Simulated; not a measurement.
# O2Pa2Br6, r2SCANh: a self-consistent calculation at fixed positions

Program: an electronic-structure code (development build), plane waves with its own PAW datasets. The cell matches entry 2106490 of the Crystallography Open Database, at 1.017 times its volume per atom.

## Input

Lengths are in Å, energies in eV and positions fractional. Keys for the starting density, mixing and convergence are left out.

```yaml
crystal:
  lattice:
    - [0.0, 3.892932, 0.0]
    - [8.503407, -1.946466, 0.0]
    - [3.768532, 0.0, -8.597196]
  atoms:
    - { symbol: O, position: [0.731, 0.462, 0.579] }
    - { symbol: O, position: [0.269, 0.538, 0.421] }
    - { symbol: Pa, position: [0.196, 0.392, 0.6849] }
    - { symbol: Pa, position: [0.804, 0.608, 0.3151] }
    - { symbol: Br, position: [0.33, 0.66, 0.7505] }
    - { symbol: Br, position: [0.67, 0.34, 0.2495] }
    - { symbol: Br, position: [0.6169, 0.2338, 0.9341] }
    - { symbol: Br, position: [0.3831, 0.7662, 0.0659] }
    - { symbol: Br, position: [0.0479, 0.0958, 0.6497] }
    - { symbol: Br, position: [0.9521, 0.9042, 0.3503] }
kpoints:
  mp_grid: { grid: [3, 2, 1], shift: [0, 0, 0] }
magnetization:
  spin_polarized: false
scf:
  occupations: { method: fermi_dirac }
hamiltonian:
  pseudopotentials: { kind: paw }
  xc: r2scanh
basis:
  ecutwfc: 500
```

## Result

The hybrid ran on the mesh above. Its free energy and density were then corrected to a 5×3×2 mesh, by adding the change that an r2SCAN run showed between the two meshes.

- Free energy: -45221.7521 eV per cell, -4522.1752 eV per atom (its zero depends on the PAW datasets)
- Valence electrons: 80
- k-points at the start of the run: 4
- Spin: not polarised

Electrons near each atom are the smooth valence density's integral over a sphere (radii in Å: O 0.95, Pa 1.40, Br 1.40). The spheres may overlap, only waves up to 11 Å⁻¹ are summed, and the values aren't ionic charges.

| Atom | Electrons |
|---|---|
| O 1 | 5.86 |
| O 2 | 5.86 |
| Pa 3 | 9.76 |
| Pa 4 | 9.76 |
| Br 5 | 6.16 |
| Br 6 | 6.16 |
| Br 7 | 6.13 |
| Br 8 | 6.13 |
| Br 9 | 6.12 |
| Br 10 | 6.12 |

Long-wave Fourier components of the smooth valence density, as its integral over the cell times exp(-iG·r), in electrons:

| h k l | d, Å | Re | Im |
|---|---|---|---|
| 0 0 1 | 8.597 | -14.9 | 0.00 |
| 0 1 0 | 7.788 | -23.1 | 0.00 |
| 0 1 1 | 7.449 | 25.1 | 0.00 |
| 0 1 -1 | 4.879 | -0.56 | 0.00 |
| 0 1 2 | 4.631 | -1.41 | 0.00 |
| 0 0 2 | 4.299 | -10.2 | 0.00 |
| 0 2 1 | 4.245 | -18.7 | 0.00 |
| 0 2 0 | 3.894 | 3.31 | 0.00 |
| 1 0 0 | 3.777 | 0.91 | 0.00 |
| 1 -1 0 | 3.777 | 0.91 | 0.00 |
| 0 2 2 | 3.724 | 7.20 | 0.00 |
| 1 0 1 | 3.589 | 2.18 | 0.00 |
| 1 -1 -1 | 3.589 | 2.18 | 0.00 |
| 1 0 -1 | 3.340 | -19.6 | 0.00 |

This state isn't known to be the ground state.
